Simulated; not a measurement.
# O8W2K4, a composed functional: a self-consistent calculation at fixed positions

Program: an electronic-structure code (development build), plane waves with its own PAW datasets. The cell is a slab in vacuum. It was generated, and needn't be a real material.

## Input

Lengths are in Å, energies in eV and positions fractional. Keys for the starting density, mixing and convergence are left out.

```yaml
crystal:
  lattice:
    - [7.069211, 0.0, 0.0]
    - [-2.764388, -5.624902, 0.0]
    - [0.0, 0.0, 15.9594]
  atoms:
    - { symbol: O, position: [0.926932, 0.541482, 0.335301] }
    - { symbol: O, position: [0.451767, 0.801375, 0.227168] }
    - { symbol: W, position: [0.689027, 0.420771, 0.399379] }
    - { symbol: W, position: [0.703748, 0.925908, 0.162706] }
    - { symbol: O, position: [0.43995, 0.292035, 0.349416] }
    - { symbol: O, position: [0.952455, 0.060753, 0.218725] }
    - { symbol: O, position: [0.17028, 0.406756, 0.034293] }
    - { symbol: O, position: [0.687284, 0.159635, 0.095441] }
    - { symbol: O, position: [0.681102, 0.67544, 0.09888] }
    - { symbol: O, position: [0.172785, 0.923317, 0.032896] }
    - { symbol: K, position: [0.012582, 0.080153, 0.389523] }
    - { symbol: K, position: [0.376104, 0.262743, 0.176629] }
    - { symbol: K, position: [0.34928, 0.751653, 0.398432] }
    - { symbol: K, position: [0.030137, 0.591974, 0.167518] }
kpoints:
  mp_grid: { grid: [3, 3, 1], shift: [0.5, 0.0, 0.0] }
magnetization:
  spin_polarized: false
scf:
  occupations: { method: fermi_dirac }
  lower_state_search: "off"
hamiltonian:
  pseudopotentials: { kind: paw }
  xc:
    exchange: { pbe: { weight: 1.0, kappa: 0.944, mu: 0.2578 } }
    correlation: { pbe: { weight: 1.0, beta: 0.0302 } }
basis:
  ecutwfc: 420
```

## Result

- Free energy: -31751.3494 eV per cell, -2267.9535 eV per atom (its zero depends on the PAW datasets)
- Energy extrapolated to zero smearing: -31750.9955 eV per cell
- Valence electrons: 112
- k-points at the start of the run: 5
- Spin: not polarised

Electrons near each atom are the smooth valence density's integral over a sphere (radii in Å: O 0.95, W 1.40, K 1.40). The spheres may overlap, only waves up to 11 Å⁻¹ are summed, and the values aren't ionic charges.

| Atom | Electrons |
|---|---|
| O 1 | 5.65 |
| O 2 | 5.64 |
| W 3 | 12.93 |
| W 4 | 13.44 |
| O 5 | 5.70 |
| O 6 | 5.72 |
| O 7 | 5.13 |
| O 8 | 5.59 |
| O 9 | 5.63 |
| O 10 | 5.13 |
| K 11 | 7.81 |
| K 12 | 7.82 |
| K 13 | 7.80 |
| K 14 | 7.83 |

Long-wave Fourier components of the smooth valence density, as its integral over the cell times exp(-iG·r), in electrons:

| h k l | d, Å | Re | Im |
|---|---|---|---|
| 0 0 1 | 15.959 | 8.06 | -76.7 |
| 0 0 2 | 7.980 | -8.16 | -5.70 |
| 1 0 0 | 6.344 | -2.09 | 9.67 |
| 1 0 1 | 5.896 | 13.1 | 1.06 |
| 1 0 -1 | 5.896 | -6.90 | -5.01 |
| 0 1 0 | 5.625 | 0.73 | -0.84 |
| 1 -1 0 | 5.614 | 0.87 | 0.14 |
| 0 0 3 | 5.320 | -3.94 | -31.8 |
| 0 1 1 | 5.305 | 10.6 | 2.64 |
| 0 1 -1 | 5.305 | 9.89 | 7.06 |
| 1 -1 1 | 5.296 | 3.98 | 10.7 |
| 1 -1 -1 | 5.296 | -0.32 | 12.7 |
| 1 0 2 | 4.966 | 8.12 | -4.20 |
| 1 0 -2 | 4.966 | -3.63 | -5.94 |

This state isn't known to be the ground state.
